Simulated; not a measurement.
# Lu2K2O2, PBEsol: a self-consistent calculation at fixed positions

Program: an electronic-structure code (development build), plane waves with its own PAW datasets. The cell is a known structure type with other elements put in, at an estimated volume. It was generated, and needn't be a real material.

## Input

Lengths are in Å, energies in eV and positions fractional. Keys for the starting density, mixing and convergence are left out.

```yaml
crystal:
  lattice:
    - [3.70369, 0.0, 0.0]
    - [0.0, 3.70369, 0.0]
    - [0.0, 0.0, 8.82032]
  atoms:
    - { symbol: Lu, position: [0.75, 0.75, 0.38386] }
    - { symbol: Lu, position: [0.25, 0.25, 0.61614] }
    - { symbol: K, position: [0.25, 0.25, 0.17918] }
    - { symbol: K, position: [0.75, 0.75, 0.82082] }
    - { symbol: O, position: [0.75, 0.25, 0.5] }
    - { symbol: O, position: [0.25, 0.75, 0.5] }
kpoints:
  mp_grid: { grid: [5, 5, 2], shift: [0.5, 0.5, 0.5] }
magnetization:
  spin_polarized: false
scf:
  occupations: { method: fermi_dirac }
  lower_state_search: "off"
hamiltonian:
  pseudopotentials: { kind: paw }
  xc: pbesol
basis:
  ecutwfc: 420
```

## Result

- Free energy: -33378.7986 eV per cell, -5563.1331 eV per atom (its zero depends on the PAW datasets)
- Energy extrapolated to zero smearing: -33378.7369 eV per cell
- Valence electrons: 80
- k-points at the start of the run: 6
- Spin: not polarised

Electrons near each atom are the smooth valence density's integral over a sphere (radii in Å: Lu 1.40, K 1.40, O 0.95). The spheres may overlap, only waves up to 11 Å⁻¹ are summed, and the values aren't ionic charges.

| Atom | Electrons |
|---|---|
| Lu 1 | 23.43 |
| Lu 2 | 23.43 |
| K 3 | 7.99 |
| K 4 | 7.99 |
| O 5 | 5.84 |
| O 6 | 5.84 |

Long-wave Fourier components of the smooth valence density, as its integral over the cell times exp(-iG·r), in electrons:

| h k l | d, Å | Re | Im |
|---|---|---|---|
| 0 0 1 | 8.820 | -39.7 | 0.00 |
| 0 0 2 | 4.410 | 6.74 | 0.00 |
| 0 1 1 | 3.415 | 14.7 | 0.00 |
| 0 1 -1 | 3.415 | -14.7 | 0.00 |
| 1 0 1 | 3.415 | 14.7 | 0.00 |
| 1 0 -1 | 3.415 | -14.7 | 0.00 |
| 0 0 3 | 2.940 | 0.90 | 0.00 |
| 0 1 2 | 2.836 | -40.4 | 0.00 |
| 0 1 -2 | 2.836 | 40.4 | 0.00 |
| 1 0 2 | 2.836 | -40.4 | 0.00 |
| 1 0 -2 | 2.836 | 40.4 | 0.00 |
| 1 1 0 | 2.619 | -32.2 | 0.00 |
| 1 -1 0 | 2.619 | 32.2 | 0.00 |
| 1 1 1 | 2.511 | 11.4 | 0.00 |

This state isn't known to be the ground state.
